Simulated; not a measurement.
# Ag6K2Se4, PBE: a self-consistent calculation at fixed positions

Program: an electronic-structure code (development build), plane waves with its own PAW datasets. The cell matches entry 8103421 of the Crystallography Open Database, at 1.019 times its volume per atom.

## Input

Lengths are in Å, energies in eV and positions fractional. Keys for the starting density, mixing and convergence are left out.

```yaml
crystal:
  lattice:
    - [0.0, 4.411631, 0.0]
    - [8.357344, -2.205815, 0.0]
    - [3.80155, 0.0, -7.952257]
  atoms:
    - { symbol: Ag, position: [0.68846, 0.37692, 0.55987] }
    - { symbol: Ag, position: [0.31154, 0.62308, 0.44013] }
    - { symbol: K, position: [0.13545, 0.2709, 0.9526] }
    - { symbol: K, position: [0.86455, 0.7291, 0.0474] }
    - { symbol: Ag, position: [0.59465, 0.1893, 0.35129] }
    - { symbol: Ag, position: [0.40535, 0.8107, 0.64871] }
    - { symbol: Se, position: [0.51514, 0.03028, 0.78714] }
    - { symbol: Se, position: [0.48486, 0.96972, 0.21286] }
    - { symbol: Se, position: [0.20383, 0.40766, 0.29386] }
    - { symbol: Se, position: [0.79617, 0.59234, 0.70614] }
    - { symbol: Ag, position: [0.05605, 0.1121, 0.60162] }
    - { symbol: Ag, position: [0.94395, 0.8879, 0.39838] }
kpoints:
  mp_grid: { grid: [4, 3, 3], shift: [0.5, 0.5, 0.5] }
magnetization:
  spin_polarized: false
scf:
  occupations: { method: fermi_dirac }
  lower_state_search: "off"
hamiltonian:
  pseudopotentials: { kind: paw }
  xc: pbe
basis:
  ecutwfc: 420
```

## Result

- Free energy: -70500.2965 eV per cell, -5875.0247 eV per atom (its zero depends on the PAW datasets)
- Energy extrapolated to zero smearing: -70500.2940 eV per cell
- Valence electrons: 196
- k-points at the start of the run: 18
- Spin: not polarised

Electrons near each atom are the smooth valence density's integral over a sphere (radii in Å: Ag 1.40, K 1.40, Se 1.40). The spheres may overlap, only waves up to 11 Å⁻¹ are summed, and the values aren't ionic charges.

| Atom | Electrons |
|---|---|
| Ag 1 | 18.03 |
| Ag 2 | 18.03 |
| K 3 | 7.82 |
| K 4 | 7.82 |
| Ag 5 | 18.02 |
| Ag 6 | 18.02 |
| Se 7 | 15.02 |
| Se 8 | 15.02 |
| Se 9 | 14.96 |
| Se 10 | 14.96 |
| Ag 11 | 18.05 |
| Ag 12 | 18.05 |

Long-wave Fourier components of the smooth valence density, as its integral over the cell times exp(-iG·r), in electrons:

| h k l | d, Å | Re | Im |
|---|---|---|---|
| 0 0 1 | 7.952 | -68.7 | 0.00 |
| 0 1 0 | 7.540 | 17.1 | 0.00 |
| 0 1 1 | 7.252 | -3.61 | 0.00 |
| 0 1 -1 | 4.574 | 13.9 | 0.00 |
| 0 1 2 | 4.382 | -7.87 | 0.00 |
| 1 0 0 | 4.234 | -18.2 | 0.00 |
| 1 -1 0 | 4.234 | -18.2 | 0.00 |
| 0 2 1 | 4.174 | 20.4 | 0.00 |
| 0 0 2 | 3.976 | -12.6 | 0.00 |
| 1 0 1 | 3.941 | -11.0 | 0.00 |
| 1 -1 -1 | 3.941 | -11.0 | 0.00 |
| 0 2 0 | 3.770 | 5.81 | 0.00 |
| 0 2 2 | 3.626 | -27.8 | 0.00 |
| 1 0 -1 | 3.563 | 15.3 | 0.00 |

This state isn't known to be the ground state.
